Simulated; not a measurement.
# La2Se4V2O2, a composed functional: a self-consistent calculation at fixed positions

Program: an electronic-structure code (development build), plane waves with its own PAW datasets. The cell is a slab in vacuum. It was generated, and needn't be a real material.

## Input

Lengths are in Å, energies in eV and positions fractional. Keys for the starting density, mixing and convergence are left out.

```yaml
crystal:
  lattice:
    - [8.222198, 0.0, 0.0]
    - [0.02703, 6.130293, 0.0]
    - [0.0, 0.0, 16.546689]
  atoms:
    - { symbol: La, position: [0.774857, 0.387809, 0.073211] }
    - { symbol: La, position: [0.229581, 0.397783, 0.21964] }
    - { symbol: Se, position: [0.801145, 0.898036, 0.017398] }
    - { symbol: Se, position: [0.173946, 0.078112, 0.032013] }
    - { symbol: Se, position: [0.550019, 0.140513, 0.18292] }
    - { symbol: Se, position: [0.467319, 0.600939, 0.10882] }
    - { symbol: V, position: [0.9915, 0.869869, 0.146859] }
    - { symbol: V, position: [0.484423, 0.97593, 0.030534] }
    - { symbol: O, position: [0.930019, 0.155711, 0.182446] }
    - { symbol: O, position: [0.065612, 0.570607, 0.128609] }
kpoints:
  mp_grid: { grid: [3, 3, 1], shift: [0.5, 0.5, 0.0] }
magnetization:
  spin_polarized: false
scf:
  occupations: { method: fermi_dirac, width: 0.142 }
  lower_state_search: "off"
hamiltonian:
  pseudopotentials: { kind: paw }
  xc: { exchange: r2scan, correlation: pbesol }
basis:
  ecutwfc: 500
```

## Result

- Free energy: -41472.4930 eV per cell, -4147.2493 eV per atom (its zero depends on the PAW datasets)
- Energy extrapolated to zero smearing: -41472.2135 eV per cell
- Valence electrons: 124
- k-points at the start of the run: 5
- Spin: not polarised

Electrons near each atom are the smooth valence density's integral over a sphere (radii in Å: La 1.40, Se 1.40, V 1.40, O 0.95). The spheres may overlap, only waves up to 11 Å⁻¹ are summed, and the values aren't ionic charges.

| Atom | Electrons |
|---|---|
| La 1 | 8.07 |
| La 2 | 8.12 |
| Se 3 | 15.06 |
| Se 4 | 14.93 |
| Se 5 | 14.99 |
| Se 6 | 15.07 |
| V 7 | 12.16 |
| V 8 | 11.66 |
| O 9 | 5.60 |
| O 10 | 5.66 |

Long-wave Fourier components of the smooth valence density, as its integral over the cell times exp(-iG·r), in electrons:

| h k l | d, Å | Re | Im |
|---|---|---|---|
| 0 0 1 | 16.547 | 88.3 | -66.6 |
| 0 0 2 | 8.273 | 22.5 | -73.0 |
| 1 0 0 | 8.222 | -4.20 | 2.23 |
| 1 0 1 | 7.363 | -5.15 | 8.19 |
| 1 0 -1 | 7.363 | -0.36 | 2.02 |
| 0 1 0 | 6.130 | 26.6 | -3.18 |
| 1 0 2 | 5.832 | 0.95 | 10.7 |
| 1 0 -2 | 5.832 | -1.40 | 3.31 |
| 0 1 1 | 5.748 | 17.3 | 1.31 |
| 0 1 -1 | 5.748 | 33.0 | 8.41 |
| 0 0 3 | 5.516 | -8.71 | -34.2 |
| 0 1 2 | 4.926 | 22.6 | 9.94 |
| 0 1 -2 | 4.926 | 20.8 | 18.9 |
| 1 1 0 | 4.925 | -0.45 | 12.4 |

This state isn't known to be the ground state.
